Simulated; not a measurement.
# Yb3NGe, PBE: a self-consistent calculation at fixed positions

Program: an electronic-structure code (development build), plane waves with its own PAW datasets. The cell is a known structure type with other elements put in, then strained and with its atoms displaced. It was generated, and needn't be a real material.

## Input

Lengths are in Å, energies in eV and positions fractional. Keys for the starting density, mixing and convergence are left out.

```yaml
crystal:
  lattice:
    - [4.642533, 0.003541, -0.002769]
    - [0.003541, 4.641286, -0.003807]
    - [-0.002769, -0.003807, 4.643708]
  atoms:
    - { symbol: Yb, position: [0.502562, 0.490373, 0.991808] }
    - { symbol: Yb, position: [0.014859, 0.502629, 0.494656] }
    - { symbol: Yb, position: [0.514666, 0.98929, 0.501792] }
    - { symbol: "N", position: [0.494153, 0.483485, 0.487706] }
    - { symbol: Ge, position: [0.973144, 0.002605, 0.983408] }
kpoints:
  mp_grid: { grid: [4, 4, 4], shift: [0.5, 0.5, 0.5] }
magnetization:
  spin_polarized: false
scf:
  occupations: { method: fermi_dirac }
  lower_state_search: "off"
hamiltonian:
  pseudopotentials: { kind: paw }
  xc: pbe
basis:
  ecutwfc: 420
```

## Result

- Free energy: -46068.6307 eV per cell, -9213.7261 eV per atom (its zero depends on the PAW datasets)
- Energy extrapolated to zero smearing: -46068.4396 eV per cell
- Valence electrons: 91
- k-points at the start of the run: 32
- Spin: not polarised

Electrons near each atom are the smooth valence density's integral over a sphere (radii in Å: Yb 1.40, N 1.02, Ge 1.40). The spheres may overlap, only waves up to 11 Å⁻¹ are summed, and the values aren't ionic charges.

| Atom | Electrons |
|---|---|
| Yb 1 | 22.18 |
| Yb 2 | 22.19 |
| Yb 3 | 22.19 |
| N 4 | 4.96 |
| Ge 5 | 12.89 |

Long-wave Fourier components of the smooth valence density, as its integral over the cell times exp(-iG·r), in electrons:

| h k l | d, Å | Re | Im |
|---|---|---|---|
| 0 0 1 | 4.644 | -12.6 | 1.48 |
| 1 0 0 | 4.643 | -12.7 | 2.13 |
| 0 1 0 | 4.641 | -12.5 | -0.19 |
| 0 1 -1 | 3.285 | -3.30 | -3.51 |
| 1 0 -1 | 3.285 | -3.16 | 2.47 |
| 1 1 0 | 3.285 | -3.33 | 5.18 |
| 1 0 1 | 3.281 | -3.72 | 1.83 |
| 0 1 1 | 3.280 | -3.23 | -1.02 |
| 1 -1 0 | 3.280 | -3.23 | 4.38 |
| 1 1 -1 | 2.684 | 51.6 | -2.27 |
| 1 -1 1 | 2.679 | 51.1 | -1.11 |
| 1 1 1 | 2.679 | 51.3 | 1.34 |
| 1 -1 -1 | 2.679 | 51.3 | -4.71 |
| 0 0 2 | 2.322 | 51.6 | 4.12 |

This state isn't known to be the ground state.
